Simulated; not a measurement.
# Cu2N4Br2, PBE: a self-consistent calculation at fixed positions

Program: an electronic-structure code (development build), plane waves with its own PAW datasets. The cell is a known structure type with other elements put in, at an estimated volume. It was generated, and needn't be a real material.

## Input

Lengths are in Å, energies in eV and positions fractional. Keys for the starting density, mixing and convergence are left out.

```yaml
crystal:
  lattice:
    - [1.64535072, 2.84982937, 0.0]
    - [-1.64535072, 2.84982937, 0.0]
    - [0.0, 0.0, 12.50368473]
  atoms:
    - { symbol: Cu, position: [0.3333, 0.3334, 0.25], spin: 1, spin_axis: [1.0, 0.0, 0.0] }
    - { symbol: Cu, position: [0.6666, 0.6667, 0.75], spin: 1, spin_axis: [-0.5, 0.86602, 0.0] }
    - { symbol: "N", position: [0.3333, 0.3334, 0.0882] }
    - { symbol: "N", position: [0.6666, 0.6667, 0.5882] }
    - { symbol: "N", position: [0.3333, 0.3334, 0.4118] }
    - { symbol: "N", position: [0.6667, 0.6667, 0.9118] }
    - { symbol: Br, position: [0.0, 0.0, 0.0] }
    - { symbol: Br, position: [0.0, 0.0, 0.5] }
kpoints:
  mp_grid: { grid: [6, 6, 2], shift: [0.0, 0.0, 0.0] }
magnetization:
  noncollinear: true
  spin_orbit: false
scf:
  occupations: { method: fermi_dirac, width: 0.0138 }
hamiltonian:
  pseudopotentials: { kind: paw }
  xc: pbe
basis:
  ecutwfc: 420
```

## Result

- Free energy: -20337.8006 eV per cell, -2542.2251 eV per atom (its zero depends on the PAW datasets)
- Energy extrapolated to zero smearing: -20337.7985 eV per cell
- Valence electrons: 72
- k-points at the start of the run: 40
- Spin: spinor wavefunctions, with every site's spin moment under 0.01 μB

Electrons near each atom are the smooth valence density's integral over a sphere (radii in Å: Cu 1.40, N 1.02, Br 1.40). The spheres may overlap, only waves up to 11 Å⁻¹ are summed, and the values aren't ionic charges.

| Atom | Electrons |
|---|---|
| Cu 1 | 18.37 |
| Cu 2 | 18.37 |
| N 3 | 4.60 |
| N 4 | 4.60 |
| N 5 | 4.60 |
| N 6 | 4.60 |
| Br 7 | 6.18 |
| Br 8 | 6.18 |

Long-wave Fourier components of the smooth valence density, as its integral over the cell times exp(-iG·r), in electrons:

| h k l | d, Å | Re | Im |
|---|---|---|---|
| 0 0 2 | 6.252 | -16.2 | 0.00 |
| 0 0 4 | 3.126 | 26.8 | 0.00 |
| 0 1 0 | 2.850 | -15.8 | 0.01 |
| 1 0 0 | 2.850 | -15.8 | -0.01 |
| 1 1 0 | 2.850 | -15.8 | 0.00 |
| 0 1 1 | 2.779 | -29.9 | 0.01 |
| 0 1 -1 | 2.779 | 29.9 | -0.01 |
| 1 0 1 | 2.779 | -29.9 | -0.01 |
| 1 0 -1 | 2.779 | 29.9 | 0.01 |
| 1 1 1 | 2.779 | 29.9 | 0.00 |
| 1 1 -1 | 2.779 | -29.9 | 0.00 |
| 0 1 2 | 2.593 | 14.8 | 0.00 |
| 0 1 -2 | 2.593 | 14.8 | 0.00 |
| 1 0 2 | 2.593 | 14.8 | 0.01 |

This state isn't known to be the ground state.
